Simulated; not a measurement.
# Cr2F11Ba2K, r2SCAN: a self-consistent calculation at fixed positions

Program: an electronic-structure code (development build), plane waves with its own PAW datasets. The cell is a known structure type with other elements put in, at an estimated volume. It was generated, and needn't be a real material.

## Input

Lengths are in Å, energies in eV and positions fractional. Keys for the starting density, mixing and convergence are left out.

```yaml
crystal:
  lattice:
    - [0.0, 6.022998, 0.0]
    - [6.022998, 0.0, 0.0]
    - [3.011499, 3.011499, -7.50883]
  atoms:
    - { symbol: Cr, position: [0.6258, 0.6258, 0.7484] }
    - { symbol: Cr, position: [0.3742, 0.3742, 0.2516] }
    - { symbol: F, position: [0.5865, 0.5865, 0.269] }
    - { symbol: F, position: [0.5865, 0.1445, 0.269] }
    - { symbol: F, position: [0.1445, 0.1445, 0.269] }
    - { symbol: F, position: [0.1445, 0.5865, 0.269] }
    - { symbol: F, position: [0.4135, 0.8555, 0.731] }
    - { symbol: F, position: [0.4135, 0.4135, 0.731] }
    - { symbol: F, position: [0.8555, 0.4135, 0.731] }
    - { symbol: F, position: [0.8555, 0.8555, 0.731] }
    - { symbol: F, position: [0.2485, 0.2485, 0.503] }
    - { symbol: F, position: [0.7515, 0.7515, 0.497] }
    - { symbol: F, position: [0.5, 0.5, 0.0] }
    - { symbol: Ba, position: [0.75, 0.25, 0.5] }
    - { symbol: Ba, position: [0.25, 0.75, 0.5] }
    - { symbol: K, position: [0.0, 0.0, 0.0] }
kpoints:
  mp_grid: { grid: [3, 3, 3], shift: [0.0, 0.0, 0.5] }
magnetization:
  spin_polarized: false
scf:
  occupations: { method: fermi_dirac, width: 0.0526 }
  lower_state_search: "off"
hamiltonian:
  pseudopotentials: { kind: paw }
  xc: r2scan
basis:
  ecutwfc: 500
```

## Result

- Free energy: -29163.2996 eV per cell, -1822.7062 eV per atom (its zero depends on the PAW datasets)
- Energy extrapolated to zero smearing: -29163.2027 eV per cell
- Valence electrons: 134
- k-points at the start of the run: 6
- Spin: not polarised

Electrons near each atom are the smooth valence density's integral over a sphere (radii in Å: Cr 1.40, F 0.96, Ba 1.40, K 1.40). The spheres may overlap, only waves up to 11 Å⁻¹ are summed, and the values aren't ionic charges.

| Atom | Electrons |
|---|---|
| Cr 1 | 14.63 |
| Cr 2 | 14.63 |
| F 3 | 6.76 |
| F 4 | 6.76 |
| F 5 | 6.76 |
| F 6 | 6.76 |
| F 7 | 6.76 |
| F 8 | 6.76 |
| F 9 | 6.76 |
| F 10 | 6.76 |
| F 11 | 6.75 |
| F 12 | 6.75 |
| F 13 | 6.77 |
| Ba 14 | 7.32 |
| Ba 15 | 7.32 |
| K 16 | 7.76 |

Long-wave Fourier components of the smooth valence density, as its integral over the cell times exp(-iG·r), in electrons:

| h k l | d, Å | Re | Im |
|---|---|---|---|
| 0 0 1 | 7.509 | -21.8 | 0.00 |
| 0 1 0 | 5.590 | -22.5 | 0.00 |
| 0 1 1 | 5.590 | -22.5 | 0.00 |
| 1 0 0 | 5.590 | -22.5 | 0.00 |
| 1 0 1 | 5.590 | -22.5 | 0.00 |
| 1 1 1 | 4.259 | 37.8 | 0.00 |
| 1 -1 0 | 4.259 | 37.8 | 0.00 |
| 0 1 2 | 3.850 | 22.0 | 0.00 |
| 0 1 -1 | 3.850 | 22.0 | 0.00 |
| 1 0 2 | 3.850 | 22.0 | 0.00 |
| 1 0 -1 | 3.850 | 22.0 | 0.00 |
| 0 0 2 | 3.754 | -34.3 | 0.00 |
| 1 1 0 | 3.704 | 8.89 | 0.00 |
| 1 1 2 | 3.704 | 8.89 | 0.00 |

This state isn't known to be the ground state.
